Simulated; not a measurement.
# Pt8Sn8, a composed functional: a self-consistent calculation at fixed positions

Program: an electronic-structure code (development build), plane waves with its own PAW datasets. The cell is a slab in vacuum. It was generated, and needn't be a real material.

## Input

Lengths are in Å, energies in eV and positions fractional. Keys for the starting density, mixing and convergence are left out.

```yaml
crystal:
  lattice:
    - [6.707763, 0.0, 0.0]
    - [3.147118, -6.000836, 0.0]
    - [0.0, 0.0, 19.421515]
  atoms:
    - { symbol: Pt, position: [0.730435, 0.744333, 0.052725] }
    - { symbol: Pt, position: [0.29099, 0.304681, 0.154712] }
    - { symbol: Pt, position: [0.841176, 0.841106, 0.260572] }
    - { symbol: Pt, position: [0.458601, 0.371868, 0.345988] }
    - { symbol: Pt, position: [0.957271, 0.930753, 0.018782] }
    - { symbol: Pt, position: [0.471771, 0.492144, 0.098678] }
    - { symbol: Pt, position: [0.096803, 0.056505, 0.218962] }
    - { symbol: Pt, position: [0.618591, 0.636155, 0.307571] }
    - { symbol: Sn, position: [0.259417, 0.980847, 0.091201] }
    - { symbol: Sn, position: [0.848463, 0.517808, 0.181999] }
    - { symbol: Sn, position: [0.395119, 0.072723, 0.292617] }
    - { symbol: Sn, position: [0.953823, 0.642083, 0.388223] }
    - { symbol: Sn, position: [0.217985, 0.458565, 0.029112] }
    - { symbol: Sn, position: [0.708219, 0.116919, 0.12972] }
    - { symbol: Sn, position: [0.27633, 0.649896, 0.226044] }
    - { symbol: Sn, position: [0.879086, 0.201649, 0.33441] }
kpoints:
  mp_grid: { grid: [3, 3, 1], shift: [0.0, 0.5, 0.0] }
magnetization:
  spin_polarized: false
scf:
  occupations: { method: fermi_dirac }
  lower_state_search: "off"
hamiltonian:
  pseudopotentials: { kind: paw }
  xc: { exchange: { slater: 0.35, rpbe: 0.65 }, correlation: lda }
basis:
  ecutwfc: 420
```

## Result

- Free energy: -148079.7319 eV per cell, -9254.9832 eV per atom (its zero depends on the PAW datasets)
- Energy extrapolated to zero smearing: -148079.5928 eV per cell
- Valence electrons: 256
- k-points at the start of the run: 5
- Spin: not polarised

Electrons near each atom are the smooth valence density's integral over a sphere (radii in Å: Pt 1.40, Sn 1.40). The spheres may overlap, only waves up to 11 Å⁻¹ are summed, and the values aren't ionic charges.

| Atom | Electrons |
|---|---|
| Pt 1 | 16.94 |
| Pt 2 | 17.48 |
| Pt 3 | 17.16 |
| Pt 4 | 17.11 |
| Pt 5 | 17.02 |
| Pt 6 | 17.55 |
| Pt 7 | 17.36 |
| Pt 8 | 17.21 |
| Sn 9 | 12.37 |
| Sn 10 | 12.31 |
| Sn 11 | 12.50 |
| Sn 12 | 12.10 |
| Sn 13 | 12.53 |
| Sn 14 | 12.54 |
| Sn 15 | 12.50 |
| Sn 16 | 12.39 |

Long-wave Fourier components of the smooth valence density, as its integral over the cell times exp(-iG·r), in electrons:

| h k l | d, Å | Re | Im |
|---|---|---|---|
| 0 0 1 | 19.422 | 66.0 | -179 |
| 0 0 2 | 9.711 | -42.0 | -35.9 |
| 0 0 3 | 6.474 | 37.1 | -19.1 |
| 0 1 0 | 6.001 | -8.18 | 9.09 |
| 1 0 0 | 5.940 | 2.42 | 2.96 |
| 1 1 0 | 5.769 | 0.99 | 23.7 |
| 0 1 1 | 5.733 | 8.79 | 13.6 |
| 0 1 -1 | 5.733 | 10.6 | 1.56 |
| 1 0 1 | 5.681 | 6.36 | -6.33 |
| 1 0 -1 | 5.681 | 3.08 | -17.2 |
| 1 1 1 | 5.530 | 8.44 | 12.1 |
| 1 1 -1 | 5.530 | -2.46 | 13.7 |
| 0 1 2 | 5.105 | -8.59 | 2.69 |
| 0 1 -2 | 5.105 | 0.44 | 17.9 |

This state isn't known to be the ground state.
